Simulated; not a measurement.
# NGeCa3, PBE with spin-orbit coupling: a self-consistent calculation at fixed positions

Program: an electronic-structure code (development build), plane waves with its own PAW datasets. The cell is a known structure type with other elements put in, then strained and with its atoms displaced. It was generated, and needn't be a real material.

## Input

Lengths are in Å, energies in eV and positions fractional. Keys for the starting density, mixing and convergence are left out.

```yaml
crystal:
  lattice:
    - [4.914122, 0.02817, -0.05468]
    - [0.02817, 4.922531, 0.024738]
    - [-0.05468, 0.024738, 4.900401]
  atoms:
    - { symbol: "N", position: [0.989183, 0.981917, 0.032169] }
    - { symbol: Ge, position: [0.507658, 0.477836, 0.540869] }
    - { symbol: Ca, position: [0.990258, 0.506843, 0.47658] }
    - { symbol: Ca, position: [0.518112, 0.986154, 0.473525] }
    - { symbol: Ca, position: [0.486233, 0.52291, 0.042778] }
kpoints:
  mp_grid: { grid: [4, 4, 4], shift: [0.5, 0.0, 0.5] }
magnetization:
  noncollinear: true
  spin_orbit: true
scf:
  occupations: { method: fermi_dirac }
hamiltonian:
  pseudopotentials: { kind: paw_fr }
  xc: pbe
basis:
  ecutwfc: 420
```

## Result

- Free energy: -10124.8521 eV per cell, -2024.9704 eV per atom (its zero depends on the PAW datasets)
- Energy extrapolated to zero smearing: -10124.7851 eV per cell
- Valence electrons: 49
- k-points at the start of the run: 32
- Spin: spinor wavefunctions, with every site's spin moment under 0.01 μB

Electrons near each atom are the smooth valence density's integral over a sphere (radii in Å: N 1.02, Ge 1.40, Ca 1.40). The spheres may overlap, only waves up to 11 Å⁻¹ are summed, and the values aren't ionic charges.

| Atom | Electrons |
|---|---|
| N 1 | 4.27 |
| Ge 2 | 13.72 |
| Ca 3 | 8.72 |
| Ca 4 | 8.72 |
| Ca 5 | 8.73 |

Long-wave Fourier components of the smooth valence density, as its integral over the cell times exp(-iG·r), in electrons:

| h k l | d, Å | Re | Im |
|---|---|---|---|
| 0 1 0 | 4.922 | -15.2 | 0.91 |
| 1 0 0 | 4.913 | -15.3 | 1.59 |
| 0 0 1 | 4.899 | -15.1 | -2.23 |
| 1 0 -1 | 3.509 | 8.17 | -0.17 |
| 1 1 0 | 3.498 | 8.25 | 1.34 |
| 0 1 1 | 3.490 | 8.97 | 0.02 |
| 1 -1 0 | 3.457 | 8.12 | -0.14 |
| 0 1 -1 | 3.455 | 7.25 | 3.79 |
| 1 0 1 | 3.431 | 7.99 | -3.50 |
| 1 1 -1 | 2.858 | 9.99 | -2.60 |
| 1 -1 -1 | 2.856 | 8.89 | 0.27 |
| 1 1 1 | 2.835 | 9.58 | 1.38 |
| 1 -1 1 | 2.795 | 10.3 | 4.15 |
| 0 2 0 | 2.461 | 24.5 | 1.94 |

This state isn't known to be the ground state.
